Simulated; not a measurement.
# Mg2Pb2Li4, r2SCANh: a self-consistent calculation at fixed positions

Program: an electronic-structure code (development build), plane waves with its own PAW datasets. The cell is strained, with displaced atoms. It was generated, and needn't be a real material.

## Input

Lengths are in Å, energies in eV and positions fractional. Keys for the starting density, mixing and convergence are left out.

```yaml
crystal:
  lattice:
    - [-3.387521, 0.005973, 3.396889]
    - [3.377541, -0.00662, 3.386909]
    - [-0.012593, 6.77613, -0.000646]
  atoms:
    - { symbol: Mg, position: [0.980858, 0.9749, 0.997236] }
    - { symbol: Mg, position: [0.475231, 0.477501, 0.471657] }
    - { symbol: Pb, position: [0.964159, 0.988972, 0.479753] }
    - { symbol: Pb, position: [0.461043, 0.51772, 0.031039] }
    - { symbol: Li, position: [0.923542, 0.553841, 0.230454] }
    - { symbol: Li, position: [0.508993, 0.878847, 0.714872] }
    - { symbol: Li, position: [0.034173, 0.582395, 0.697127] }
    - { symbol: Li, position: [0.531123, 0.999205, 0.246955] }
kpoints:
  mp_grid: { grid: [2, 2, 2], shift: [0, 0, 0] }
magnetization:
  spin_polarized: false
scf:
  occupations: { method: fermi_dirac }
hamiltonian:
  pseudopotentials: { kind: paw }
  xc: r2scanh
basis:
  ecutwfc: 500
```

## Result

The hybrid ran on the mesh above. Its free energy and density were then corrected to a 4×4×3 mesh, by adding the change that an r2SCAN run showed between the two meshes.

- Free energy: -28513.8657 eV per cell, -3564.2332 eV per atom (its zero depends on the PAW datasets)
- Valence electrons: 60
- k-points at the start of the run: 8
- Spin: not polarised

Electrons near each atom are the smooth valence density's integral over a sphere (radii in Å: Mg 1.40, Pb 1.40, Li 1.40). The spheres may overlap, only waves up to 11 Å⁻¹ are summed, and the values aren't ionic charges.

| Atom | Electrons |
|---|---|
| Mg 1 | 8.78 |
| Mg 2 | 8.86 |
| Pb 3 | 12.21 |
| Pb 4 | 12.18 |
| Li 5 | 2.92 |
| Li 6 | 2.77 |
| Li 7 | 2.84 |
| Li 8 | 2.88 |

Long-wave Fourier components of the smooth valence density, as the integral over the cell of the density times exp(-iG·r), in electrons:

| h k l | d, Å | Re | Im |
|---|---|---|---|
| 0 0 1 | 6.776 | -1.05 | -5.58 |
| 1 0 0 | 4.797 | -0.19 | 0.70 |
| 0 1 0 | 4.783 | -0.21 | 5.71 |
| 1 0 1 | 3.920 | -1.63 | 0.24 |
| 0 1 -1 | 3.913 | -1.66 | 0.39 |
| 1 0 -1 | 3.911 | -4.26 | -4.20 |
| 0 1 1 | 3.903 | -4.93 | 3.88 |
| 1 1 0 | 3.392 | 23.9 | 7.97 |
| 0 0 2 | 3.388 | 23.1 | -0.86 |
| 1 -1 0 | 3.382 | 24.6 | 3.86 |
| 1 1 -1 | 3.033 | -0.11 | 1.04 |
| 1 1 1 | 3.033 | 1.68 | -3.91 |
| 1 -1 1 | 3.031 | -0.78 | -2.54 |
| 1 -1 -1 | 3.022 | 1.37 | 4.04 |

This state isn't known to be the ground state.
